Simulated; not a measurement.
# SiTiPt, PBE with spin-orbit coupling: a self-consistent calculation at fixed positions

Program: an electronic-structure code (development build), plane waves with its own PAW datasets. The cell is a crystal's, with a point defect. It was generated, and needn't be a real material.

## Input

Lengths are in Å, energies in eV and positions fractional. Keys for the starting density, mixing and convergence are left out.

```yaml
crystal:
  lattice:
    - [-0.010421, 2.782593, 2.824179]
    - [2.871578, -0.033709, 2.847467]
    - [2.848132, 2.782436, -0.010264]
  atoms:
    - { symbol: Si, position: [0.500781, 0.426058, 0.50403] }
    - { symbol: Ti, position: [0.089698, 0.972164, 0.999475], spin: 1, spin_axis: [0.71531, 0.69881, -0.00258] }
    - { symbol: Pt, position: [0.186922, 0.278376, 0.325188] }
kpoints:
  mp_grid: { grid: [6, 5, 6], shift: [0.0, 0.0, 0.5] }
magnetization:
  noncollinear: true
  spin_orbit: true
scf:
  occupations: { method: fermi_dirac }
hamiltonian:
  pseudopotentials: { kind: paw_fr }
  xc: pbe
basis:
  ecutwfc: 420
```

## Result

- Free energy: -15693.0584 eV per cell, -5231.0195 eV per atom (its zero depends on the PAW datasets)
- Energy extrapolated to zero smearing: -15693.0485 eV per cell
- Valence electrons: 34
- k-points at the start of the run: 180
- Spin: spinor wavefunctions, with every site's spin moment under 0.01 μB

Electrons near each atom are the smooth valence density's integral over a sphere (radii in Å: Si 1.40, Ti 1.40, Pt 1.40). The spheres may overlap, only waves up to 11 Å⁻¹ are summed, and the values aren't ionic charges.

| Atom | Electrons |
|---|---|
| Si 1 | 4.34 |
| Ti 2 | 11.70 |
| Pt 3 | 17.89 |

Long-wave Fourier components of the smooth valence density, as the integral over the cell of the density times exp(-iG·r), in electrons:

| h k l | d, Å | Re | Im |
|---|---|---|---|
| 0 1 0 | 3.304 | 4.35 | -10.9 |
| 0 0 1 | 3.268 | 1.06 | -10.3 |
| 1 0 0 | 3.268 | 9.82 | -15.0 |
| 1 1 1 | 3.252 | 8.91 | 7.69 |
| 0 1 1 | 2.865 | -0.38 | 7.97 |
| 1 1 0 | 2.841 | -2.78 | -4.46 |
| 1 0 1 | 2.799 | -3.38 | -2.91 |
| 1 2 1 | 2.022 | 10.5 | -3.67 |
| 1 -1 0 | 2.014 | 9.05 | 0.09 |
| 1 0 -1 | 2.013 | 8.29 | 2.22 |
| 0 1 -1 | 2.006 | 10.8 | 2.67 |
| 1 1 2 | 1.990 | 9.03 | -5.91 |
| 2 1 1 | 1.982 | 8.90 | -3.07 |
| 0 2 1 | 1.732 | 7.37 | 4.53 |

This state isn't known to be the ground state.
